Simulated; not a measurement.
# ZrGaO3, r2SCAN: a self-consistent calculation at fixed positions

Program: an electronic-structure code (development build), plane waves with its own PAW datasets. The cell is a known structure type with other elements put in, at an estimated volume, with no exact symmetry. It was generated, and needn't be a real material.

## Input

Lengths are in Å, energies in eV and positions fractional. Keys for the starting density, mixing and convergence are left out.

```yaml
crystal:
  lattice:
    - [4.01269633, 0.01320422, 0.01124834]
    - [0.01320422, 3.81083768, 0.0521231]
    - [0.01124834, 0.0521231, 4.04098536]
  atoms:
    - { symbol: Zr, position: [0.9932, 0.998218, 0.999042] }
    - { symbol: Ga, position: [0.49508, 0.497848, 0.481582] }
    - { symbol: O, position: [0.501915, 0.502032, 0.98895] }
    - { symbol: O, position: [0.991167, 0.50218, 0.503324] }
    - { symbol: O, position: [0.515291, 0.002596, 0.500776] }
kpoints:
  mp_grid: { grid: [5, 5, 5], shift: [0.0, 0.0, 0.0] }
magnetization:
  spin_polarized: false
scf:
  occupations: { method: fermi_dirac }
  lower_state_search: "off"
hamiltonian:
  pseudopotentials: { kind: paw }
  xc: r2scan
basis:
  ecutwfc: 500
```

## Result

- Free energy: -9692.3940 eV per cell, -1938.4788 eV per atom (its zero depends on the PAW datasets)
- Energy extrapolated to zero smearing: -9692.3509 eV per cell
- Valence electrons: 43
- k-points at the start of the run: 63
- Spin: not polarised

Electrons near each atom are the smooth valence density's integral over a sphere (radii in Å: Zr 1.40, Ga 1.40, O 0.95). The spheres may overlap, only waves up to 11 Å⁻¹ are summed, and the values aren't ionic charges.

| Atom | Electrons |
|---|---|
| Zr 1 | 9.42 |
| Ga 2 | 12.96 |
| O 3 | 5.68 |
| O 4 | 5.68 |
| O 5 | 5.73 |

Long-wave Fourier components of the smooth valence density, as its integral over the cell times exp(-iG·r), in electrons:

| h k l | d, Å | Re | Im |
|---|---|---|---|
| 0 0 1 | 4.040 | -7.81 | -0.64 |
| 1 0 0 | 4.013 | -7.85 | 0.87 |
| 0 1 0 | 3.810 | -7.88 | 0.00 |
| 1 0 1 | 2.855 | 9.73 | 0.72 |
| 1 0 -1 | 2.839 | 9.78 | -0.92 |
| 0 1 1 | 2.809 | 9.59 | 0.92 |
| 1 1 0 | 2.772 | 9.56 | 0.88 |
| 1 -1 0 | 2.754 | 9.52 | 0.37 |
| 0 1 -1 | 2.736 | 9.43 | -0.42 |
| 1 1 1 | 2.311 | 7.27 | -1.19 |
| 1 -1 -1 | 2.292 | 7.10 | 0.68 |
| 1 1 -1 | 2.261 | 6.88 | 0.25 |
| 1 -1 1 | 2.259 | 6.94 | -0.75 |
| 0 0 2 | 2.020 | 19.4 | 1.94 |

This state isn't known to be the ground state.
